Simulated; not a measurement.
# Th2Ga4, r2SCAN: a self-consistent calculation at fixed positions

Program: an electronic-structure code (development build), plane waves with its own PAW datasets. The cell matches entry 1523840 of the Crystallography Open Database, at 1.029 times its volume per atom.

## Input

Lengths are in Å, energies in eV and positions fractional. Keys for the starting density, mixing and convergence are left out.

```yaml
crystal:
  lattice:
    - [-2.13906614, 2.13906614, 7.4062073]
    - [2.13906614, -2.13906614, 7.4062073]
    - [2.13906614, 2.13906614, -7.4062073]
  atoms:
    - { symbol: Th, position: [0.0, 0.0, 0.0] }
    - { symbol: Th, position: [0.75, 0.25, 0.5] }
    - { symbol: Ga, position: [0.413, 0.413, 0.0] }
    - { symbol: Ga, position: [0.163, 0.663, 0.5] }
    - { symbol: Ga, position: [0.337, 0.837, 0.5] }
    - { symbol: Ga, position: [0.587, 0.587, 0.0] }
kpoints:
  mp_grid: { grid: [5, 5, 6], shift: [0.0, 0.0, 0.0] }
magnetization:
  spin_polarized: false
scf:
  occupations: { method: methfessel_paxton, width: 0.1931 }
  lower_state_search: "off"
hamiltonian:
  pseudopotentials: { kind: paw }
  xc: r2scan
basis:
  ecutwfc: 500
```

## Result

- Free energy: -41654.5197 eV per cell, -6942.4200 eV per atom (its zero depends on the PAW datasets)
- Energy extrapolated to zero smearing: -41654.5216 eV per cell
- Valence electrons: 76
- k-points at the start of the run: 48
- Spin: not polarised

Electrons near each atom are the smooth valence density's integral over a sphere (radii in Å: Th 1.40, Ga 1.40). The spheres may overlap, only waves up to 11 Å⁻¹ are summed, and the values aren't ionic charges.

| Atom | Electrons |
|---|---|
| Th 1 | 8.45 |
| Th 2 | 8.45 |
| Ga 3 | 12.35 |
| Ga 4 | 12.35 |
| Ga 5 | 12.35 |
| Ga 6 | 12.35 |

Long-wave Fourier components of the smooth valence density, as its integral over the cell times exp(-iG·r), in electrons:

| h k l | d, Å | Re | Im |
|---|---|---|---|
| 0 1 0 | 4.110 | -11.8 | 11.8 |
| 0 1 -1 | 4.110 | -11.8 | -11.8 |
| 1 0 0 | 4.110 | -11.8 | -11.8 |
| 1 0 -1 | 4.110 | -11.8 | 11.8 |
| 2 2 -2 | 3.703 | -12.7 | 0.00 |
| 1 2 -2 | 3.233 | 5.53 | -5.53 |
| 1 2 -1 | 3.233 | 5.53 | 5.53 |
| 2 1 -2 | 3.233 | 5.53 | 5.53 |
| 2 1 -1 | 3.233 | 5.53 | -5.53 |
| 0 2 -1 | 2.800 | 22.4 | 0.00 |
| 1 1 0 | 2.800 | 22.4 | 0.00 |
| 1 1 -2 | 2.800 | 22.4 | 0.00 |
| 2 0 -1 | 2.800 | 22.4 | 0.00 |
| 2 3 -3 | 2.436 | 16.9 | 16.9 |

This state isn't known to be the ground state.
